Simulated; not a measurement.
# Bi2Rb4Na2F12, PBE: a self-consistent calculation at fixed positions

Program: an electronic-structure code (development build), plane waves with its own PAW datasets. The cell is disordered. It was generated, and needn't be a real material.

## Input

Lengths are in Å, energies in eV and positions fractional. Keys for the starting density, mixing and convergence are left out.

```yaml
crystal:
  lattice:
    - [7.358529, -0.82347, -0.432778]
    - [0.073545, 7.513329, 0.025245]
    - [-0.344257, -0.047466, 6.964471]
  atoms:
    - { symbol: Bi, position: [0.767841, 0.292342, 0.682475] }
    - { symbol: Bi, position: [0.611172, 0.418954, 0.033418] }
    - { symbol: Rb, position: [0.842373, 0.056571, 0.082629] }
    - { symbol: Rb, position: [0.347321, 0.057044, 0.159927] }
    - { symbol: Rb, position: [0.042519, 0.686049, 0.384629] }
    - { symbol: Rb, position: [0.466959, 0.922769, 0.671972] }
    - { symbol: Na, position: [0.118502, 0.4418, 0.983543] }
    - { symbol: Na, position: [0.826608, 0.678477, 0.797831] }
    - { symbol: F, position: [0.102318, 0.771723, 0.008984] }
    - { symbol: F, position: [0.134383, 0.923354, 0.825298] }
    - { symbol: F, position: [0.379915, 0.4449, 0.22816] }
    - { symbol: F, position: [0.350511, 0.288926, 0.848167] }
    - { symbol: F, position: [0.160664, 0.430169, 0.643084] }
    - { symbol: F, position: [0.786397, 0.385059, 0.357604] }
    - { symbol: F, position: [0.574813, 0.582834, 0.317679] }
    - { symbol: F, position: [0.670079, 0.158499, 0.389703] }
    - { symbol: F, position: [0.95885, 0.255308, 0.446073] }
    - { symbol: F, position: [0.086443, 0.074336, 0.418365] }
    - { symbol: F, position: [0.589965, 0.785038, 0.194377] }
    - { symbol: F, position: [0.12877, 0.296923, 0.295889] }
kpoints:
  mp_grid: { grid: [3, 3, 3], shift: [0.0, 0.0, 0.5] }
magnetization:
  spin_polarized: false
scf:
  occupations: { method: gaussian, width: 0.2742 }
  lower_state_search: "off"
hamiltonian:
  pseudopotentials: { kind: paw }
  xc: pbe
basis:
  ecutwfc: 420
```

## Result

- Free energy: -50522.1593 eV per cell, -2526.1080 eV per atom (its zero depends on the PAW datasets)
- Energy extrapolated to zero smearing: -50521.8989 eV per cell
- Valence electrons: 168
- k-points at the start of the run: 14
- Spin: not polarised

Electrons near each atom are the smooth valence density's integral over a sphere (radii in Å: Bi 1.40, Rb 1.40, Na 1.40, F 0.96). The spheres may overlap, only waves up to 11 Å⁻¹ are summed, and the values aren't ionic charges.

| Atom | Electrons |
|---|---|
| Bi 1 | 12.74 |
| Bi 2 | 12.67 |
| Rb 3 | 7.51 |
| Rb 4 | 7.51 |
| Rb 5 | 7.47 |
| Rb 6 | 7.45 |
| Na 7 | 8.29 |
| Na 8 | 8.28 |
| F 9 | 6.65 |
| F 10 | 6.62 |
| F 11 | 6.61 |
| F 12 | 6.62 |
| F 13 | 6.60 |
| F 14 | 6.68 |
| F 15 | 6.61 |
| F 16 | 6.70 |
| F 17 | 6.60 |
| F 18 | 6.61 |
| F 19 | 6.62 |
| F 20 | 6.61 |

Long-wave Fourier components of the smooth valence density, as its integral over the cell times exp(-iG·r), in electrons:

| h k l | d, Å | Re | Im |
|---|---|---|---|
| 0 1 0 | 7.474 | -17.4 | -27.9 |
| 1 0 0 | 7.336 | 9.32 | 6.86 |
| 0 0 1 | 6.933 | 5.72 | -14.9 |
| 1 -1 0 | 5.526 | -2.76 | -6.54 |
| 1 0 -1 | 5.333 | -11.6 | -17.5 |
| 0 1 -1 | 5.121 | -1.11 | 9.80 |
| 0 1 1 | 5.045 | -8.25 | 16.2 |
| 1 1 0 | 4.986 | 8.90 | -8.56 |
| 1 0 1 | 4.788 | -9.63 | 0.00 |
| 1 -1 -1 | 4.477 | 2.61 | -2.04 |
| 1 1 -1 | 4.217 | 6.95 | 24.3 |
| 1 -1 1 | 4.181 | 28.0 | -28.6 |
| 1 1 1 | 3.898 | -7.55 | 8.73 |
| 0 2 0 | 3.737 | -5.29 | 20.3 |

This state isn't known to be the ground state.
